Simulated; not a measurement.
# Cd2Ho4Se8, a composed functional: a self-consistent calculation at fixed positions

Program: an electronic-structure code (development build), plane waves with its own PAW datasets. The cell is a known structure type with other elements put in, then strained and with its atoms displaced. It was generated, and needn't be a real material.

## Input

Lengths are in Å, energies in eV and positions fractional. Keys for the starting density, mixing and convergence are left out.

```yaml
crystal:
  lattice:
    - [-0.193744, 5.972482, 5.870809]
    - [6.058437, -0.112578, 5.789643]
    - [5.928453, 5.761331, 0.017406]
  atoms:
    - { symbol: Cd, position: [0.010301, 0.973853, 0.996972] }
    - { symbol: Cd, position: [0.2693, 0.255462, 0.227941] }
    - { symbol: Ho, position: [0.616265, 0.631704, 0.633142] }
    - { symbol: Ho, position: [0.124684, 0.640501, 0.631504] }
    - { symbol: Ho, position: [0.618418, 0.606264, 0.147025] }
    - { symbol: Ho, position: [0.64479, 0.119094, 0.607156] }
    - { symbol: Se, position: [0.35937, 0.389679, 0.379474] }
    - { symbol: Se, position: [0.372135, 0.872666, 0.866231] }
    - { symbol: Se, position: [0.405059, 0.369091, 0.839074] }
    - { symbol: Se, position: [0.860379, 0.393621, 0.858345] }
    - { symbol: Se, position: [0.865804, 0.36548, 0.390662] }
    - { symbol: Se, position: [0.875018, 0.855194, 0.872844] }
    - { symbol: Se, position: [0.376589, 0.859184, 0.375866] }
    - { symbol: Se, position: [0.876663, 0.887676, 0.365467] }
kpoints:
  mp_grid: { grid: [3, 3, 3], shift: [0.0, 0.5, 0.5] }
magnetization:
  spin_polarized: false
scf:
  occupations: { method: fermi_dirac, width: 0.0396 }
  lower_state_search: "off"
hamiltonian:
  pseudopotentials: { kind: paw }
  xc: { exchange: { b88: 0.78, pbe: 0.22 }, correlation: pbe }
basis:
  ecutwfc: 420
```

## Result

- Free energy: -105743.9084 eV per cell, -7553.1363 eV per atom (its zero depends on the PAW datasets)
- Energy extrapolated to zero smearing: -105743.5490 eV per cell
- Valence electrons: 252
- k-points at the start of the run: 14
- Spin: not polarised

Electrons near each atom are the smooth valence density's integral over a sphere (radii in Å: Cd 1.40, Ho 1.40, Se 1.40). The spheres may overlap, only waves up to 11 Å⁻¹ are summed, and the values aren't ionic charges.

| Atom | Electrons |
|---|---|
| Cd 1 | 18.78 |
| Cd 2 | 18.68 |
| Ho 3 | 18.88 |
| Ho 4 | 18.87 |
| Ho 5 | 18.85 |
| Ho 6 | 18.87 |
| Se 7 | 15.06 |
| Se 8 | 15.04 |
| Se 9 | 15.08 |
| Se 10 | 14.98 |
| Se 11 | 15.02 |
| Se 12 | 15.11 |
| Se 13 | 15.06 |
| Se 14 | 15.07 |

Long-wave Fourier components of the smooth valence density, as its integral over the cell times exp(-iG·r), in electrons:

| h k l | d, Å | Re | Im |
|---|---|---|---|
| 1 0 0 | 7.045 | -12.3 | 10.1 |
| 0 1 0 | 6.915 | -11.2 | 14.8 |
| 1 1 1 | 6.753 | -10.7 | -7.56 |
| 0 0 1 | 6.724 | -13.1 | 11.4 |
| 0 1 1 | 6.083 | -2.82 | 1.70 |
| 1 0 1 | 5.916 | 0.21 | -1.45 |
| 1 1 0 | 5.821 | 11.2 | 4.36 |
| 1 -1 0 | 4.360 | 31.6 | -6.25 |
| 1 0 -1 | 4.227 | 32.2 | -5.28 |
| 1 2 1 | 4.185 | 31.1 | 1.01 |
| 2 1 1 | 4.184 | 31.5 | -4.07 |
| 1 1 2 | 4.132 | 31.4 | 5.50 |
| 0 1 -1 | 4.116 | 32.2 | 3.76 |
| 1 -1 -1 | 3.716 | 33.4 | 23.2 |

This state isn't known to be the ground state.
